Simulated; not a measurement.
# PuCs2Cl4O2, PBE: a self-consistent calculation at fixed positions

Program: an electronic-structure code (development build), plane waves with its own PAW datasets. The cell matches entry 2217032 of the Crystallography Open Database, at 1.022 times its volume per atom.

## Input

Lengths are in Å, energies in eV and positions fractional. Keys for the starting density, mixing and convergence are left out.

```yaml
crystal:
  lattice:
    - [6.01892585, 3.89306717, 0.0]
    - [6.01892585, -3.89306717, 0.0]
    - [0.65365004, 0.0, -5.79179752]
  atoms:
    - { symbol: Pu, position: [0.0, 0.0, 0.0] }
    - { symbol: Cs, position: [0.34147, 0.34147, 0.30399] }
    - { symbol: Cs, position: [0.65853, 0.65853, 0.69601] }
    - { symbol: Cl, position: [0.6476, 0.14538, 0.78633] }
    - { symbol: Cl, position: [0.85462, 0.3524, 0.21367] }
    - { symbol: Cl, position: [0.3524, 0.85462, 0.21367] }
    - { symbol: Cl, position: [0.14538, 0.6476, 0.78633] }
    - { symbol: O, position: [0.1124, 0.1124, 0.7778] }
    - { symbol: O, position: [0.8876, 0.8876, 0.2222] }
kpoints:
  mp_grid: { grid: [3, 3, 3], shift: [0.0, 0.0, 0.5] }
magnetization:
  spin_polarized: true
scf:
  occupations: { method: fermi_dirac, width: 0.0684 }
hamiltonian:
  pseudopotentials: { kind: paw }
  xc: pbe
basis:
  ecutwfc: 420
```

## Result

- Free energy: -31879.9624 eV per cell, -3542.2180 eV per atom (its zero depends on the PAW datasets)
- Energy extrapolated to zero smearing: -31879.9480 eV per cell
- Valence electrons: 74
- k-points at the start of the run: 10
- Spin: collinear
- Total spin moment of the cell: about 2.0 μB

Electrons near each atom are the smooth valence density's integral over a sphere (radii in Å: Pu 1.40, Cs 1.40, Cl 1.28, O 0.95). The spheres may overlap, only waves up to 11 Å⁻¹ are summed, and the values aren't ionic charges. The spin moments are the program's own, from other spheres that don't overlap.

| Atom | Electrons | Spin moment, μB |
|---|---|---|
| Pu 1 | 14.49 | 1.67 |
| Cs 2 | 6.68 | 0.00 |
| Cs 3 | 6.68 | 0.00 |
| Cl 4 | 6.22 | -0.02 |
| Cl 5 | 6.22 | -0.02 |
| Cl 6 | 6.22 | -0.02 |
| Cl 7 | 6.22 | -0.02 |
| O 8 | 5.78 | -0.09 |
| O 9 | 5.78 | -0.09 |

Long-wave Fourier components of the smooth valence density, as the integral over the cell of the density times exp(-iG·r), in electrons:

| h k l | d, Å | Re | Im |
|---|---|---|---|
| 0 1 0 | 6.526 | 14.5 | 0.00 |
| 1 0 0 | 6.526 | 14.5 | 0.00 |
| 1 1 0 | 5.981 | 15.5 | 0.00 |
| 0 0 1 | 5.792 | 15.5 | 0.00 |
| 0 1 1 | 4.470 | 12.4 | 0.00 |
| 1 0 1 | 4.470 | 12.4 | 0.00 |
| 1 1 1 | 4.415 | 13.2 | 0.00 |
| 0 1 -1 | 4.206 | 14.7 | 0.00 |
| 1 0 -1 | 4.206 | 14.7 | 0.00 |
| 1 1 -1 | 3.945 | 12.4 | 0.00 |
| 1 -1 0 | 3.893 | 9.87 | 0.00 |
| 1 2 0 | 3.549 | 11.7 | 0.00 |
| 2 1 0 | 3.549 | 11.7 | 0.00 |
| 0 2 0 | 3.263 | 2.47 | 0.00 |

This state isn't known to be the ground state. An open f shell has many self-consistent states, and a run often ends in a higher one.
